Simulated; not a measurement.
# PdCrS2, PBE: a self-consistent calculation at fixed positions

Program: an electronic-structure code (development build), plane waves with its own PAW datasets. The cell is a known structure type with other elements put in, then strained and with its atoms displaced. It was generated, and needn't be a real material.

## Input

Lengths are in Å, energies in eV and positions fractional. Keys for the starting density, mixing and convergence are left out.

```yaml
crystal:
  lattice:
    - [1.617704, 3.031618, -0.043511]
    - [-1.733709, 3.098593, 0.004866]
    - [-1.794431, 1.009347, 6.919527]
  atoms:
    - { symbol: Pd, position: [0.829811, 0.336368, 0.493939] }
    - { symbol: Cr, position: [0.333589, 0.301696, 0.007087] }
    - { symbol: S, position: [0.954494, 0.104455, 0.827134] }
    - { symbol: S, position: [0.715275, 0.550509, 0.167498] }
kpoints:
  mp_grid: { grid: [6, 6, 3], shift: [0.5, 0.0, 0.5] }
magnetization:
  spin_polarized: false
scf:
  occupations: { method: fermi_dirac }
  lower_state_search: "off"
hamiltonian:
  pseudopotentials: { kind: paw }
  xc: pbe
basis:
  ecutwfc: 420
```

## Result

- Free energy: -12155.6161 eV per cell, -3038.9040 eV per atom (its zero depends on the PAW datasets)
- Energy extrapolated to zero smearing: -12155.5330 eV per cell
- Valence electrons: 44
- k-points at the start of the run: 54
- Spin: not polarised

Electrons near each atom are the smooth valence density's integral over a sphere (radii in Å: Pd 1.40, Cr 1.40, S 1.32). The spheres may overlap, only waves up to 11 Å⁻¹ are summed, and the values aren't ionic charges.

| Atom | Electrons |
|---|---|
| Pd 1 | 17.23 |
| Cr 2 | 13.89 |
| S 3 | 5.54 |
| S 4 | 5.68 |

Long-wave Fourier components of the smooth valence density, as its integral over the cell times exp(-iG·r), in electrons:

| h k l | d, Å | Re | Im |
|---|---|---|---|
| 0 0 1 | 6.899 | 1.23 | -1.10 |
| 0 0 2 | 3.450 | 19.5 | -0.04 |
| 1 1 0 | 3.036 | 1.83 | -6.64 |
| 0 1 1 | 2.965 | 4.02 | 4.94 |
| 1 1 1 | 2.926 | -12.3 | 17.4 |
| 0 1 0 | 2.856 | -9.01 | -18.8 |
| 1 0 0 | 2.851 | 2.56 | 4.90 |
| 1 0 -1 | 2.808 | -10.4 | -18.3 |
| 1 1 -1 | 2.652 | -8.95 | 12.1 |
| 0 1 2 | 2.609 | -6.40 | -13.7 |
| 1 0 1 | 2.490 | -7.12 | -12.7 |
| 1 1 2 | 2.446 | -1.00 | 1.13 |
| 1 0 -2 | 2.406 | 0.18 | -1.84 |
| 0 1 -1 | 2.401 | 1.57 | -2.29 |

This state isn't known to be the ground state.
